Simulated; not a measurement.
# HoBr2NH3, PBE: a self-consistent calculation at fixed positions

Program: an electronic-structure code (development build), plane waves with its own PAW datasets. The system is an isolated atom, molecule or cluster in a periodic box.

## Input

Lengths are in Å, energies in eV and positions fractional. Keys for the starting density, mixing and convergence are left out.

```yaml
crystal:
  lattice:
    - [17.165963, 0.0, 0.0]
    - [0.0, 17.165963, 0.0]
    - [0.0, 0.0, 17.165963]
  atoms:
    - { symbol: Ho, position: [0.5, 0.5, 0.5], spin: 4 }
    - { symbol: Br, position: [0.674039999, 0.5, 0.571498558] }
    - { symbol: Br, position: [0.41298, 0.650723061, 0.571498558] }
    - { symbol: "N", position: [0.43240268, 0.382918007, 0.555540231] }
    - { symbol: H, position: [0.433042238, 0.384025755, 0.614946372] }
    - { symbol: H, position: [0.375666038, 0.380665129, 0.538030126] }
    - { symbol: H, position: [0.458819951, 0.332656196, 0.538030126] }
kpoints:
  mp_grid: { grid: [1, 1, 1], shift: [0.0, 0.0, 0.0] }
magnetization:
  spin_polarized: true
scf:
  occupations: { method: fermi_dirac }
hamiltonian:
  pseudopotentials: { kind: paw }
  xc: pbe
basis:
  ecutwfc: 420
```

## Result

- Free energy: -17320.9980 eV per cell, -2474.4283 eV per atom (its zero depends on the PAW datasets)
- Energy extrapolated to zero smearing: -17320.9574 eV per cell
- Valence electrons: 43
- k-points at the start of the run: 1
- Spin: collinear
- Total spin moment of the cell: about 3.2 μB

Electrons near each atom are the smooth valence density's integral over a sphere (radii in Å: Ho 1.40, Br 1.40, N 1.02, H 0.66). The spheres may overlap, only waves up to 11 Å⁻¹ are summed, and the values aren't ionic charges. The spin moments are the program's own, from other spheres that don't overlap.

| Atom | Electrons | Spin moment, μB |
|---|---|---|
| Ho 1 | 18.78 | 3.12 |
| Br 2 | 5.98 | -0.01 |
| Br 3 | 5.98 | -0.01 |
| N 4 | 5.48 | 0.00 |
| H 5 | 0.94 | 0.00 |
| H 6 | 0.95 | 0.00 |
| H 7 | 0.95 | 0.00 |

Long-wave Fourier components of the smooth valence density, as its integral over the cell times exp(-iG·r), in electrons:

| h k l | d, Å | Re | Im |
|---|---|---|---|
| 0 0 1 | 17.166 | -40.2 | 9.07 |
| 0 1 0 | 17.166 | -36.9 | 0.63 |
| 1 0 0 | 17.166 | -36.3 | -0.56 |
| 0 1 1 | 12.138 | 34.1 | -7.18 |
| 0 1 -1 | 12.138 | 35.4 | 6.53 |
| 1 0 1 | 12.138 | 34.3 | -5.87 |
| 1 0 -1 | 12.138 | 34.3 | 7.13 |
| 1 1 0 | 12.138 | 32.0 | -2.01 |
| 1 -1 0 | 12.138 | 30.4 | -1.57 |
| 1 1 1 | 9.911 | -28.9 | 6.61 |
| 1 1 -1 | 9.911 | -31.7 | -3.68 |
| 1 -1 1 | 9.911 | -28.6 | 5.63 |
| 1 -1 -1 | 9.911 | -29.6 | -2.67 |
| 0 0 2 | 8.583 | 32.8 | -15.2 |

This state isn't known to be the ground state.
